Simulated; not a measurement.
# P4Cu2TbY, LDA: a self-consistent calculation at fixed positions

Program: an electronic-structure code (development build), plane waves with its own PAW datasets. The cell is a crystal's, with a point defect. It was generated, and needn't be a real material.

## Input

Lengths are in Å, energies in eV and positions fractional. Keys for the starting density, mixing and convergence are left out.

```yaml
crystal:
  lattice:
    - [2.610923, 2.675788, 0.055871]
    - [2.596901, -2.661916, -0.029]
    - [-0.049241, -0.153863, -9.540214]
  atoms:
    - { symbol: P, position: [0.26224, 0.220097, 0.998916] }
    - { symbol: P, position: [0.71462, 0.719428, 0.998796] }
    - { symbol: Cu, position: [0.208711, 0.207535, 0.495544] }
    - { symbol: Cu, position: [0.776984, 0.722764, 0.499656] }
    - { symbol: Tb, position: [0.359737, 0.708562, 0.754228] }
    - { symbol: "Y", position: [0.702466, 0.303536, 0.210913] }
    - { symbol: P, position: [0.313351, 0.749697, 0.365448] }
    - { symbol: P, position: [0.748494, 0.303146, 0.64317] }
kpoints:
  mp_grid: { grid: [5, 5, 2], shift: [0.5, 0.5, 0.5] }
magnetization:
  spin_polarized: false
scf:
  occupations: { method: fermi_dirac }
  lower_state_search: "off"
hamiltonian:
  pseudopotentials: { kind: paw }
  xc: lda
basis:
  ecutwfc: 420
```

## Result

- Free energy: -29495.3961 eV per cell, -3686.9245 eV per atom (its zero depends on the PAW datasets)
- Energy extrapolated to zero smearing: -29495.0045 eV per cell
- Valence electrons: 88
- k-points at the start of the run: 25
- Spin: not polarised

Electrons near each atom are the smooth valence density's integral over a sphere (radii in Å: P 1.39, Cu 1.40, Tb 1.40, Y 1.40). The spheres may overlap, only waves up to 11 Å⁻¹ are summed, and the values aren't ionic charges.

| Atom | Electrons |
|---|---|
| P 1 | 4.55 |
| P 2 | 4.63 |
| Cu 3 | 19.16 |
| Cu 4 | 19.38 |
| Tb 5 | 17.14 |
| Y 6 | 9.12 |
| P 7 | 5.02 |
| P 8 | 5.14 |

Long-wave Fourier components of the smooth valence density, as its integral over the cell times exp(-iG·r), in electrons:

| h k l | d, Å | Re | Im |
|---|---|---|---|
| 0 0 1 | 9.536 | -30.7 | 7.81 |
| 0 0 2 | 4.768 | 17.1 | -1.75 |
| 1 0 0 | 3.736 | -5.73 | -3.64 |
| 0 1 0 | 3.717 | -5.12 | 7.30 |
| 1 0 -1 | 3.514 | -19.1 | 6.77 |
| 0 1 1 | 3.481 | -16.5 | -3.72 |
| 0 1 -1 | 3.446 | 13.3 | 0.48 |
| 1 0 1 | 3.444 | 4.38 | -5.08 |
| 0 0 3 | 3.179 | -27.1 | -9.59 |
| 1 0 -2 | 2.984 | 7.60 | 4.66 |
| 0 1 2 | 2.953 | 0.47 | -4.86 |
| 0 1 -2 | 2.911 | 11.2 | -7.69 |
| 1 0 2 | 2.899 | 20.9 | 4.48 |
| 1 -1 0 | 2.668 | 17.1 | 0.89 |

This state isn't known to be the ground state.
